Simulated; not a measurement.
# PdSe2O8Hg2, BLYP: a self-consistent calculation at fixed positions

Program: an electronic-structure code (development build), plane waves with its own PAW datasets. The cell is a known structure type with other elements put in, then strained and with its atoms displaced. It was generated, and needn't be a real material.

## Input

Lengths are in Å, energies in eV and positions fractional. Keys for the starting density, mixing and convergence are left out.

```yaml
crystal:
  lattice:
    - [5.112853, 0.023003, -0.039646]
    - [2.066329, 5.748292, 0.00811]
    - [0.45466, 1.988523, 6.989346]
  atoms:
    - { symbol: Pd, position: [0.493138, 0.99528, 0.504836] }
    - { symbol: Se, position: [0.080493, 0.678735, 0.719064] }
    - { symbol: Se, position: [0.880293, 0.314274, 0.286426] }
    - { symbol: O, position: [0.244271, 0.781003, 0.504459] }
    - { symbol: O, position: [0.731905, 0.224193, 0.497206] }
    - { symbol: O, position: [0.113061, 0.852038, 0.856491] }
    - { symbol: O, position: [0.906733, 0.110934, 0.147392] }
    - { symbol: O, position: [0.287052, 0.396755, 0.821028] }
    - { symbol: O, position: [0.728059, 0.60832, 0.187935] }
    - { symbol: O, position: [0.199985, 0.293975, 0.367088] }
    - { symbol: O, position: [0.793524, 0.695026, 0.656283] }
    - { symbol: Hg, position: [0.768916, 0.273338, 0.817778] }
    - { symbol: Hg, position: [0.184869, 0.737195, 0.172043] }
kpoints:
  mp_grid: { grid: [4, 3, 3], shift: [0.0, 0.0, 0.5] }
magnetization:
  spin_polarized: false
scf:
  occupations: { method: cold, width: 0.1228 }
  lower_state_search: "off"
hamiltonian:
  pseudopotentials: { kind: paw }
  xc: blyp
basis:
  ecutwfc: 420
```

## Result

- Free energy: -50167.6536 eV per cell, -3859.0503 eV per atom (its zero depends on the PAW datasets)
- Energy extrapolated to zero smearing: -50167.6530 eV per cell
- Valence electrons: 138
- k-points at the start of the run: 19
- Spin: not polarised

Electrons near each atom are the smooth valence density's integral over a sphere (radii in Å: Pd 1.40, Se 1.40, O 0.95, Hg 1.40). The spheres may overlap, only waves up to 11 Å⁻¹ are summed, and the values aren't ionic charges.

| Atom | Electrons |
|---|---|
| Pd 1 | 17.40 |
| Se 2 | 18.12 |
| Se 3 | 17.32 |
| O 4 | 5.66 |
| O 5 | 5.73 |
| O 6 | 5.72 |
| O 7 | 5.65 |
| O 8 | 5.73 |
| O 9 | 5.71 |
| O 10 | 5.74 |
| O 11 | 6.00 |
| Hg 12 | 18.42 |
| Hg 13 | 18.43 |

Long-wave Fourier components of the smooth valence density, as its integral over the cell times exp(-iG·r), in electrons:

| h k l | d, Å | Re | Im |
|---|---|---|---|
| 0 0 1 | 6.984 | -13.3 | 1.45 |
| 0 1 0 | 5.514 | -2.19 | 1.15 |
| 0 1 1 | 5.064 | -15.8 | -0.14 |
| 1 0 0 | 4.799 | 23.7 | 2.71 |
| 1 1 0 | 4.448 | 25.1 | 3.83 |
| 1 1 1 | 4.108 | 2.96 | 1.23 |
| 1 0 -1 | 4.039 | 21.2 | 2.58 |
| 1 0 1 | 3.877 | 10.8 | -3.48 |
| 0 1 -1 | 3.841 | -9.01 | 4.07 |
| 0 0 2 | 3.492 | -26.7 | -0.42 |
| 1 1 -1 | 3.474 | 44.7 | 5.21 |
| 0 1 2 | 3.408 | 65.5 | -2.42 |
| 1 -1 0 | 3.130 | -49.3 | -7.81 |
| 1 -1 -1 | 3.078 | -0.21 | 0.02 |

This state isn't known to be the ground state.
